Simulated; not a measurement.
# InKCd2F6, r2SCAN: a self-consistent calculation at fixed positions

Program: an electronic-structure code (development build), plane waves with its own PAW datasets. The cell is a known structure type with other elements put in, then strained and with its atoms displaced. It was generated, and needn't be a real material.

## Input

Lengths are in Å, energies in eV and positions fractional. Keys for the starting density, mixing and convergence are left out.

```yaml
crystal:
  lattice:
    - [-0.228819, 6.147654, -0.025116]
    - [5.910122, -0.228819, -0.13021]
    - [2.932926, 2.977216, -4.201542]
  atoms:
    - { symbol: In, position: [0.00764, 0.022542, 0.973822] }
    - { symbol: K, position: [0.491476, 0.515132, 0.978194] }
    - { symbol: Cd, position: [0.731333, 0.234708, 0.511406] }
    - { symbol: Cd, position: [0.248799, 0.754345, 0.502886] }
    - { symbol: F, position: [0.23725, 0.81554, 0.988283] }
    - { symbol: F, position: [0.776643, 0.736821, 0.018125] }
    - { symbol: F, position: [0.752596, 0.207164, 0.952605] }
    - { symbol: F, position: [0.198074, 0.257251, 0.010779] }
    - { symbol: F, position: [0.221725, 0.207436, 0.549879] }
    - { symbol: F, position: [0.784615, 0.757568, 0.439538] }
kpoints:
  mp_grid: { grid: [4, 4, 5], shift: [0.5, 0.5, 0.5] }
magnetization:
  spin_polarized: false
scf:
  occupations: { method: fermi_dirac }
  lower_state_search: "off"
hamiltonian:
  pseudopotentials: { kind: paw }
  xc: r2scan
basis:
  ecutwfc: 500
```

## Result

- Free energy: -28550.4687 eV per cell, -2855.0469 eV per atom (its zero depends on the PAW datasets)
- Energy extrapolated to zero smearing: -28550.4081 eV per cell
- Valence electrons: 104
- k-points at the start of the run: 40
- Spin: not polarised

Electrons near each atom are the smooth valence density's integral over a sphere (radii in Å: In 1.40, K 1.40, Cd 1.40, F 0.96). The spheres may overlap, only waves up to 11 Å⁻¹ are summed, and the values aren't ionic charges.

| Atom | Electrons |
|---|---|
| In 1 | 13.03 |
| K 2 | 8.17 |
| Cd 3 | 18.37 |
| Cd 4 | 18.42 |
| F 5 | 6.78 |
| F 6 | 6.79 |
| F 7 | 6.75 |
| F 8 | 6.82 |
| F 9 | 6.88 |
| F 10 | 6.80 |

Long-wave Fourier components of the smooth valence density, as its integral over the cell times exp(-iG·r), in electrons:

| h k l | d, Å | Re | Im |
|---|---|---|---|
| 1 0 1 | 4.947 | 8.69 | -0.29 |
| 0 1 1 | 4.899 | 9.40 | 0.96 |
| 1 0 0 | 4.895 | 7.56 | -0.75 |
| 0 1 0 | 4.695 | 10.4 | -0.67 |
| 1 -1 0 | 4.421 | -3.25 | -1.14 |
| 0 0 1 | 4.121 | -3.11 | 4.56 |
| 1 1 1 | 4.097 | -4.21 | 1.85 |
| 2 0 1 | 3.067 | 30.4 | 0.44 |
| 1 -1 -1 | 3.054 | 30.6 | 5.61 |
| 1 -1 1 | 2.976 | 28.6 | 0.55 |
| 1 1 2 | 2.963 | 27.0 | 4.78 |
| 0 2 1 | 2.946 | 30.9 | 2.50 |
| 1 1 0 | 2.851 | 27.3 | -1.44 |
| 2 -1 0 | 2.669 | 7.08 | -0.66 |

This state isn't known to be the ground state.
